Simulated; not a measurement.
# Zr4Re8, a composed functional: a self-consistent calculation at fixed positions

Program: an electronic-structure code (development build), plane waves with its own PAW datasets. The cell is a slab in vacuum. It was generated, and needn't be a real material.

## Input

Lengths are in Å, energies in eV and positions fractional. Keys for the starting density, mixing and convergence are left out.

```yaml
crystal:
  lattice:
    - [5.16242, 0.0, 0.0]
    - [-0.255321, -8.569089, 0.0]
    - [0.0, 0.0, 15.224741]
  atoms:
    - { symbol: Zr, position: [0.574997, 0.064201, 0.128852] }
    - { symbol: Zr, position: [0.045066, 0.568604, 0.235832] }
    - { symbol: Zr, position: [0.563492, 0.4401, 0.13588] }
    - { symbol: Zr, position: [0.076046, 0.947762, 0.235044] }
    - { symbol: Re, position: [0.805961, 0.254989, 0.287116], spin: 2.0 }
    - { symbol: Re, position: [0.266233, 0.771564, 0.070012], spin: -2.0 }
    - { symbol: Re, position: [0.043228, 0.247002, 0.129993], spin: 2.0 }
    - { symbol: Re, position: [0.810213, 0.752175, 0.087397], spin: -2.0 }
    - { symbol: Re, position: [0.300527, 0.272818, 0.270748], spin: 2.0 }
    - { symbol: Re, position: [0.538559, 0.767106, 0.233038], spin: -2.0 }
    - { symbol: Re, position: [0.069791, 0.001924, 0.021378], spin: 2.0 }
    - { symbol: Re, position: [0.02314, 0.501794, 0.025691], spin: -2.0 }
kpoints:
  mp_grid: { grid: [4, 2, 1], shift: [0.0, 0.0, 0.0] }
magnetization:
  spin_polarized: true
scf:
  occupations: { method: fermi_dirac }
hamiltonian:
  pseudopotentials: { kind: paw }
  xc:
    exchange: { pbe: { weight: 1.0, kappa: 1.244, mu: 0.1201 } }
    correlation: pbe
basis:
  ecutwfc: 420
```

## Result

- Free energy: -102225.2133 eV per cell, -8518.7678 eV per atom (its zero depends on the PAW datasets)
- Energy extrapolated to zero smearing: -102224.9392 eV per cell
- Valence electrons: 168
- k-points at the start of the run: 6
- Spin: collinear
- Total spin moment of the cell: about -0.5 μB

Electrons near each atom are the smooth valence density's integral over a sphere (radii in Å: Zr 1.40, Re 1.40). The spheres may overlap, only waves up to 11 Å⁻¹ are summed, and the values aren't ionic charges. The spin moments are the program's own, from other spheres that don't overlap.

| Atom | Electrons | Spin moment, μB |
|---|---|---|
| Zr 1 | 9.96 | 0.00 |
| Zr 2 | 9.90 | 0.01 |
| Zr 3 | 9.96 | 0.01 |
| Zr 4 | 9.92 | 0.01 |
| Re 5 | 13.53 | 0.00 |
| Re 6 | 13.88 | 0.00 |
| Re 7 | 13.69 | 0.00 |
| Re 8 | 13.84 | -0.02 |
| Re 9 | 13.69 | -0.01 |
| Re 10 | 13.45 | -0.01 |
| Re 11 | 13.61 | -0.12 |
| Re 12 | 13.42 | -0.15 |

Long-wave Fourier components of the smooth valence density, as its integral over the cell times exp(-iG·r), in electrons:

| h k l | d, Å | Re | Im |
|---|---|---|---|
| 0 0 1 | 15.225 | 78.6 | -112 |
| 0 1 0 | 8.569 | 1.66 | -0.27 |
| 0 0 2 | 7.612 | -21.3 | -62.2 |
| 0 1 1 | 7.468 | -5.49 | 16.2 |
| 0 1 -1 | 7.468 | 11.2 | 15.9 |
| 0 1 2 | 5.691 | 16.2 | 17.0 |
| 0 1 -2 | 5.691 | -11.1 | 21.3 |
| 1 0 0 | 5.160 | 26.3 | -7.11 |
| 0 0 3 | 5.075 | 3.08 | -3.38 |
| 1 0 1 | 4.887 | 20.2 | -13.1 |
| 1 0 -1 | 4.887 | 22.4 | 0.45 |
| 1 -1 0 | 4.480 | -1.36 | 3.40 |
| 0 1 3 | 4.367 | 13.0 | -3.10 |
| 0 1 -3 | 4.367 | -13.3 | 0.94 |

This state isn't known to be the ground state.
